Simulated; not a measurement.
# Cs2InAgCl5Zr, r2SCAN: a self-consistent calculation at fixed positions

Program: an electronic-structure code (development build), plane waves with its own PAW datasets. The cell is a crystal's, with a point defect. It was generated, and needn't be a real material.

## Input

Lengths are in Å, energies in eV and positions fractional. Keys for the starting density, mixing and convergence are left out.

```yaml
crystal:
  lattice:
    - [0.021478, 5.247144, 5.212591]
    - [5.326554, 0.015832, 5.218237]
    - [5.338255, 5.264491, 0.004131]
  atoms:
    - { symbol: Cs, position: [0.234897, 0.222523, 0.256385] }
    - { symbol: Cs, position: [0.757013, 0.762755, 0.734812] }
    - { symbol: In, position: [0.982506, 0.982057, 0.013446] }
    - { symbol: Ag, position: [0.469907, 0.520033, 0.462742] }
    - { symbol: Cl, position: [0.762389, 0.241823, 0.238917] }
    - { symbol: Cl, position: [0.254676, 0.800216, 0.190201] }
    - { symbol: Cl, position: [0.233236, 0.779379, 0.816055] }
    - { symbol: Cl, position: [0.731845, 0.243912, 0.792993] }
    - { symbol: Zr, position: [0.291498, 0.236107, 0.727763] }
    - { symbol: Cl, position: [0.788253, 0.742493, 0.282288] }
kpoints:
  mp_grid: { grid: [3, 3, 3], shift: [0.5, 0.5, 0.5] }
magnetization:
  spin_polarized: false
scf:
  occupations: { method: fermi_dirac }
  lower_state_search: "off"
hamiltonian:
  pseudopotentials: { kind: paw }
  xc: r2scan
basis:
  ecutwfc: 500
```

## Result

- Free energy: -34206.7510 eV per cell, -3420.6751 eV per atom (its zero depends on the PAW datasets)
- Energy extrapolated to zero smearing: -34206.6528 eV per cell
- Valence electrons: 97
- k-points at the start of the run: 14
- Spin: not polarised

Electrons near each atom are the smooth valence density's integral over a sphere (radii in Å: Cs 1.40, In 1.40, Ag 1.40, Cl 1.28, Zr 1.40). The spheres may overlap, only waves up to 11 Å⁻¹ are summed, and the values aren't ionic charges.

| Atom | Electrons |
|---|---|
| Cs 1 | 6.69 |
| Cs 2 | 6.69 |
| In 3 | 11.93 |
| Ag 4 | 18.10 |
| Cl 5 | 6.24 |
| Cl 6 | 6.32 |
| Cl 7 | 6.40 |
| Cl 8 | 6.23 |
| Zr 9 | 10.00 |
| Cl 10 | 6.32 |

Long-wave Fourier components of the smooth valence density, as its integral over the cell times exp(-iG·r), in electrons:

| h k l | d, Å | Re | Im |
|---|---|---|---|
| 1 1 1 | 6.090 | -1.07 | -8.67 |
| 0 0 1 | 6.084 | -2.44 | -1.33 |
| 0 1 0 | 6.066 | -0.31 | -0.81 |
| 1 0 0 | 6.057 | -5.65 | -5.66 |
| 0 1 1 | 5.322 | 30.3 | 3.80 |
| 1 0 1 | 5.248 | 27.8 | 0.08 |
| 1 1 0 | 5.213 | 22.6 | 3.58 |
| 1 1 2 | 3.748 | 25.2 | 10.1 |
| 1 2 1 | 3.728 | 20.3 | 7.84 |
| 1 -1 0 | 3.725 | 24.5 | -1.78 |
| 1 0 -1 | 3.721 | 20.1 | 2.43 |
| 0 1 -1 | 3.699 | 20.0 | -1.40 |
| 2 1 1 | 3.698 | 18.4 | 12.9 |
| 1 2 2 | 3.206 | -2.28 | -4.83 |

This state isn't known to be the ground state.
